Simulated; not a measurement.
# F6CuSn, r2SCAN +U: a self-consistent calculation at fixed positions

Program: an electronic-structure code (development build), plane waves with its own PAW datasets. The cell is a slab in vacuum. It was generated, and needn't be a real material.

## Input

Lengths are in Å, energies in eV and positions fractional. Keys for the starting density, mixing and convergence are left out.

```yaml
crystal:
  lattice:
    - [5.12078, 0.0, 0.0]
    - [2.550788, 4.50232, 0.0]
    - [0.0, 0.0, 20.40432087]
  atoms:
    - { symbol: F, position: [0.164171, 0.523905, 0.58277823] }
    - { symbol: F, position: [0.742215, 0.097708, 0.58342157] }
    - { symbol: F, position: [0.537888, 0.688554, 0.58234455] }
    - { symbol: F, position: [0.456979, 0.086644, 0.48069602] }
    - { symbol: F, position: [0.86275, 0.437444, 0.47124746] }
    - { symbol: F, position: [0.05606, 0.86455, 0.47510189] }
    - { symbol: Cu, position: [0.472755, 0.44318, 0.41657843] }
    - { symbol: Sn, position: [0.7624, 0.8313, 0.53083358] }
kpoints:
  mp_grid: { grid: [4, 4, 1], shift: [0.5, 0.0, 0.0] }
magnetization:
  spin_polarized: true
scf:
  occupations: { method: gaussian, width: 0.0116 }
hamiltonian:
  pseudopotentials: { kind: paw }
  xc: r2scan
  hubbard:
    projectors: all-electron-ortho-atomic
    sites: [{ species: Cu, l: d, u_eff: 1.58 }]
efield:
  axis: 3
  dipole_correction: true
basis:
  ecutwfc: 500
```

## Result

- Free energy: -17522.2063 eV per cell, -2190.2758 eV per atom (its zero depends on the PAW datasets)
- Energy extrapolated to zero smearing: -17522.2063 eV per cell
- Valence electrons: 75
- k-points at the start of the run: 8
- Spin: collinear
- Total spin moment of the cell: about -1.0 μB

Electrons near each atom are the smooth valence density's integral over a sphere (radii in Å: F 0.96, Cu 1.40, Sn 1.40). The spheres may overlap, only waves up to 11 Å⁻¹ are summed, and the values aren't ionic charges. The spin moments are the program's own, from other spheres that don't overlap.

| Atom | Electrons | Spin moment, μB |
|---|---|---|
| F 1 | 6.47 | -0.54 |
| F 2 | 6.88 | -0.03 |
| F 3 | 6.65 | -0.21 |
| F 4 | 6.83 | -0.01 |
| F 5 | 6.65 | -0.04 |
| F 6 | 6.73 | -0.01 |
| Cu 7 | 17.72 | -0.16 |
| Sn 8 | 13.62 | 0.00 |

Eigenvalues of the Hubbard occupation matrices (spin up; spin down):

- Cu 7 3d: 0.84 0.99 1.00 1.00 1.00; 0.99 1.00 1.00 1.00 1.00

Long-wave Fourier components of the smooth valence density, as its integral over the cell times exp(-iG·r), in electrons:

| h k l | d, Å | Re | Im |
|---|---|---|---|
| 0 0 1 | 20.404 | -68.6 | 0.61 |
| 0 0 2 | 10.202 | 51.4 | -0.71 |
| 0 0 3 | 6.801 | -28.4 | -0.01 |
| 0 0 4 | 5.101 | 5.77 | 1.53 |
| 0 1 0 | 4.502 | -9.96 | 5.33 |
| 1 0 0 | 4.455 | -14.6 | 10.8 |
| 1 1 0 | 4.447 | 5.24 | 17.5 |
| 0 1 1 | 4.397 | 1.40 | 1.28 |
| 0 1 -1 | 4.397 | 13.7 | -12.2 |
| 1 0 1 | 4.353 | 7.82 | -4.88 |
| 1 0 -1 | 4.353 | 16.3 | -16.2 |
| 1 1 1 | 4.345 | -3.09 | -23.0 |
| 1 1 -1 | 4.345 | -3.43 | -8.12 |
| 0 1 2 | 4.119 | 9.75 | -5.82 |

This state isn't known to be the ground state.
